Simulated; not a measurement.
# TbN, a composed functional: a self-consistent calculation at fixed positions

Program: an electronic-structure code (development build), plane waves with its own PAW datasets. The cell is strained, with displaced atoms. It was generated, and needn't be a real material.

## Input

Lengths are in Å, energies in eV and positions fractional. Keys for the starting density, mixing and convergence are left out.

```yaml
crystal:
  lattice:
    - [-0.005813, 2.512483, 2.543058]
    - [2.489996, -0.013946, 2.55119]
    - [2.516472, 2.547091, -0.040422]
  atoms:
    - { symbol: Tb, position: [0.005873, 0.005256, 0.01462] }
    - { symbol: "N", position: [0.505982, 0.509934, 0.482322] }
kpoints:
  mp_grid: { grid: [6, 6, 6], shift: [0.0, 0.5, 0.5] }
magnetization:
  spin_polarized: true
scf:
  occupations: { method: fermi_dirac, width: 0.0401 }
hamiltonian:
  pseudopotentials: { kind: paw }
  xc:
    exchange: { pbe: { weight: 1.0, kappa: 1.004, mu: 0.1945 } }
    correlation: pbesol
basis:
  ecutwfc: 420
```

## Result

- Free energy: -10316.6432 eV per cell, -5158.3216 eV per atom (its zero depends on the PAW datasets)
- Energy extrapolated to zero smearing: -10316.6408 eV per cell
- Valence electrons: 24
- k-points at the start of the run: 108
- Spin: collinear
- Total spin moment of the cell: about 6.0 μB

Electrons near each atom are the smooth valence density's integral over a sphere (radii in Å: Tb 1.40, N 1.02). The spheres may overlap, only waves up to 11 Å⁻¹ are summed, and the values aren't ionic charges. The spin moments are the program's own, from other spheres that don't overlap.

| Atom | Electrons | Spin moment, μB |
|---|---|---|
| Tb 1 | 16.76 | 5.88 |
| N 2 | 4.75 | 0.00 |

Long-wave Fourier components of the smooth valence density, as its integral over the cell times exp(-iG·r), in electrons:

| h k l | d, Å | Re | Im |
|---|---|---|---|
| 0 0 1 | 2.968 | 7.92 | -1.44 |
| 0 1 0 | 2.926 | 7.88 | -0.16 |
| 1 0 0 | 2.915 | 7.85 | -0.29 |
| 1 1 1 | 2.906 | 7.70 | -1.86 |
| 1 1 0 | 2.567 | 13.1 | -1.01 |
| 1 0 1 | 2.536 | 12.8 | -1.05 |
| 0 1 1 | 2.506 | 12.7 | -1.07 |
| 0 1 -1 | 1.821 | 8.23 | 0.10 |
| 1 0 -1 | 1.804 | 8.10 | 0.12 |
| 1 1 2 | 1.790 | 7.79 | -1.42 |
| 2 1 1 | 1.787 | 7.87 | -1.31 |
| 1 2 1 | 1.782 | 7.83 | -1.31 |
| 1 -1 0 | 1.776 | 7.89 | 0.01 |
| 1 1 -1 | 1.558 | 3.96 | 0.33 |

This state isn't known to be the ground state. An open f shell has many self-consistent states, and a run often ends in a higher one.
